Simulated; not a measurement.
# Bi4Zn2Zr8, a composed functional: a self-consistent calculation at fixed positions

Program: an electronic-structure code (development build), plane waves with its own PAW datasets. The cell is a known structure type with other elements put in, at an estimated volume. It was generated, and needn't be a real material.

## Input

Lengths are in Å, energies in eV and positions fractional. Keys for the starting density, mixing and convergence are left out.

```yaml
crystal:
  lattice:
    - [2.639577, 4.528652, 0.0]
    - [2.639577, -4.528652, 0.0]
    - [0.0, 0.0, -14.929678]
  atoms:
    - { symbol: Bi, position: [0.23502, 0.89558, 0.6057] }
    - { symbol: Bi, position: [0.76498, 0.10442, 0.1057] }
    - { symbol: Bi, position: [0.89558, 0.23502, 0.3943] }
    - { symbol: Bi, position: [0.10442, 0.76498, 0.8943] }
    - { symbol: Zn, position: [0.1641, 0.8359, 0.75] }
    - { symbol: Zn, position: [0.8359, 0.1641, 0.25] }
    - { symbol: Zr, position: [0.8961, 0.2205, 0.605] }
    - { symbol: Zr, position: [0.1039, 0.7795, 0.105] }
    - { symbol: Zr, position: [0.2205, 0.8961, 0.395] }
    - { symbol: Zr, position: [0.7795, 0.1039, 0.895] }
    - { symbol: Zr, position: [0.562, 0.562, 0.5] }
    - { symbol: Zr, position: [0.438, 0.438, 0.0] }
    - { symbol: Zr, position: [0.4917, 0.5083, 0.75] }
    - { symbol: Zr, position: [0.5083, 0.4917, 0.25] }
kpoints:
  mp_grid: { grid: [4, 4, 2], shift: [0.0, 0.0, 0.0] }
magnetization:
  spin_polarized: false
scf:
  occupations: { method: fermi_dirac }
  lower_state_search: "off"
hamiltonian:
  pseudopotentials: { kind: paw }
  xc:
    exchange: { pbe: { weight: 1.0, kappa: 0.483, mu: 0.1677 } }
    correlation: { pbe: { weight: 1.0, beta: 0.049 } }
basis:
  ecutwfc: 420
```

## Result

- Free energy: -89030.2283 eV per cell, -6359.3020 eV per atom (its zero depends on the PAW datasets)
- Energy extrapolated to zero smearing: -89029.9313 eV per cell
- Valence electrons: 180
- k-points at the start of the run: 14
- Spin: not polarised

Electrons near each atom are the smooth valence density's integral over a sphere (radii in Å: Bi 1.40, Zn 1.40, Zr 1.40). The spheres may overlap, only waves up to 11 Å⁻¹ are summed, and the values aren't ionic charges.

| Atom | Electrons |
|---|---|
| Bi 1 | 13.19 |
| Bi 2 | 13.19 |
| Bi 3 | 13.19 |
| Bi 4 | 13.19 |
| Zn 5 | 12.10 |
| Zn 6 | 12.10 |
| Zr 7 | 9.92 |
| Zr 8 | 9.92 |
| Zr 9 | 9.92 |
| Zr 10 | 9.92 |
| Zr 11 | 9.88 |
| Zr 12 | 9.88 |
| Zr 13 | 9.79 |
| Zr 14 | 9.79 |

Long-wave Fourier components of the smooth valence density, as its integral over the cell times exp(-iG·r), in electrons:

| h k l | d, Å | Re | Im |
|---|---|---|---|
| 0 0 2 | 7.465 | 0.89 | 0.00 |
| 0 1 0 | 4.561 | 13.9 | 0.00 |
| 1 0 0 | 4.561 | 13.9 | 0.00 |
| 1 -1 0 | 4.529 | -14.4 | 0.00 |
| 0 1 1 | 4.362 | -23.1 | 5.18 |
| 0 1 -1 | 4.362 | 23.1 | 5.18 |
| 1 0 1 | 4.362 | 23.1 | 5.18 |
| 1 0 -1 | 4.362 | -23.1 | 5.18 |
| 1 -1 1 | 4.334 | 20.0 | 0.00 |
| 1 -1 -1 | 4.334 | -20.0 | 0.00 |
| 0 1 2 | 3.892 | -0.88 | -4.53 |
| 0 1 -2 | 3.892 | -0.88 | 4.53 |
| 1 0 2 | 3.892 | -0.88 | 4.53 |
| 1 0 -2 | 3.892 | -0.88 | -4.53 |

This state isn't known to be the ground state.
